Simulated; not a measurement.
# F2CsCd2Se6, r2SCAN: a self-consistent calculation at fixed positions

Program: an electronic-structure code (development build), plane waves with its own PAW datasets. The cell is a crystal's, with a point defect. It was generated, and needn't be a real material.

## Input

Lengths are in Å, energies in eV and positions fractional. Keys for the starting density, mixing and convergence are left out.

```yaml
crystal:
  lattice:
    - [3.958923, 0.003038, 0.060517]
    - [1.973817, -7.353428, -0.008341]
    - [-0.157778, -0.054173, -10.273472]
  atoms:
    - { symbol: F, position: [0.958194, 0.005649, 0.010482] }
    - { symbol: F, position: [0.992375, 0.988485, 0.503349] }
    - { symbol: Cs, position: [0.757075, 0.509274, 0.752555] }
    - { symbol: Cd, position: [0.452447, 0.097541, 0.744577] }
    - { symbol: Cd, position: [0.539788, 0.92479, 0.243344] }
    - { symbol: Se, position: [0.388306, 0.235639, 0.95773] }
    - { symbol: Se, position: [0.608537, 0.753329, 0.4663] }
    - { symbol: Se, position: [0.615349, 0.743653, 0.053091] }
    - { symbol: Se, position: [0.382898, 0.236602, 0.555122] }
    - { symbol: Se, position: [0.046369, 0.908795, 0.745865] }
    - { symbol: Se, position: [0.899752, 0.139352, 0.24869] }
kpoints:
  mp_grid: { grid: [5, 3, 2], shift: [0.0, 0.0, 0.5] }
magnetization:
  spin_polarized: false
scf:
  occupations: { method: cold, width: 0.0812 }
  lower_state_search: "off"
hamiltonian:
  pseudopotentials: { kind: paw }
  xc: r2scan
basis:
  ecutwfc: 500
```

## Result

- Free energy: -56702.2588 eV per cell, -5154.7508 eV per atom (its zero depends on the PAW datasets)
- Energy extrapolated to zero smearing: -56702.2552 eV per cell
- Valence electrons: 159
- k-points at the start of the run: 15
- Spin: not polarised

Electrons near each atom are the smooth valence density's integral over a sphere (radii in Å: F 0.96, Cs 1.40, Cd 1.40, Se 1.40). The spheres may overlap, only waves up to 11 Å⁻¹ are summed, and the values aren't ionic charges.

| Atom | Electrons |
|---|---|
| F 1 | 6.55 |
| F 2 | 6.56 |
| Cs 3 | 6.71 |
| Cd 4 | 19.38 |
| Cd 5 | 18.97 |
| Se 6 | 14.77 |
| Se 7 | 14.64 |
| Se 8 | 14.75 |
| Se 9 | 15.02 |
| Se 10 | 14.99 |
| Se 11 | 14.79 |

Long-wave Fourier components of the smooth valence density, as its integral over the cell times exp(-iG·r), in electrons:

| h k l | d, Å | Re | Im |
|---|---|---|---|
| 0 0 1 | 10.269 | -0.14 | 8.64 |
| 0 1 0 | 7.355 | 62.0 | -4.83 |
| 0 1 1 | 6.009 | 14.5 | -5.41 |
| 0 1 -1 | 5.950 | -16.3 | 3.24 |
| 0 0 2 | 5.135 | -8.78 | -9.17 |
| 0 1 2 | 4.231 | -26.3 | 2.04 |
| 0 1 -2 | 4.190 | -28.5 | 9.32 |
| 1 0 0 | 3.823 | -33.2 | 8.87 |
| 1 1 0 | 3.820 | -28.0 | -2.35 |
| 0 2 0 | 3.677 | -15.4 | -7.45 |
| 1 0 -1 | 3.621 | -24.0 | 0.60 |
| 1 1 -1 | 3.612 | 20.0 | 2.20 |
| 1 1 1 | 3.550 | -19.9 | -0.78 |
| 1 0 1 | 3.545 | 23.1 | 3.31 |

This state isn't known to be the ground state.
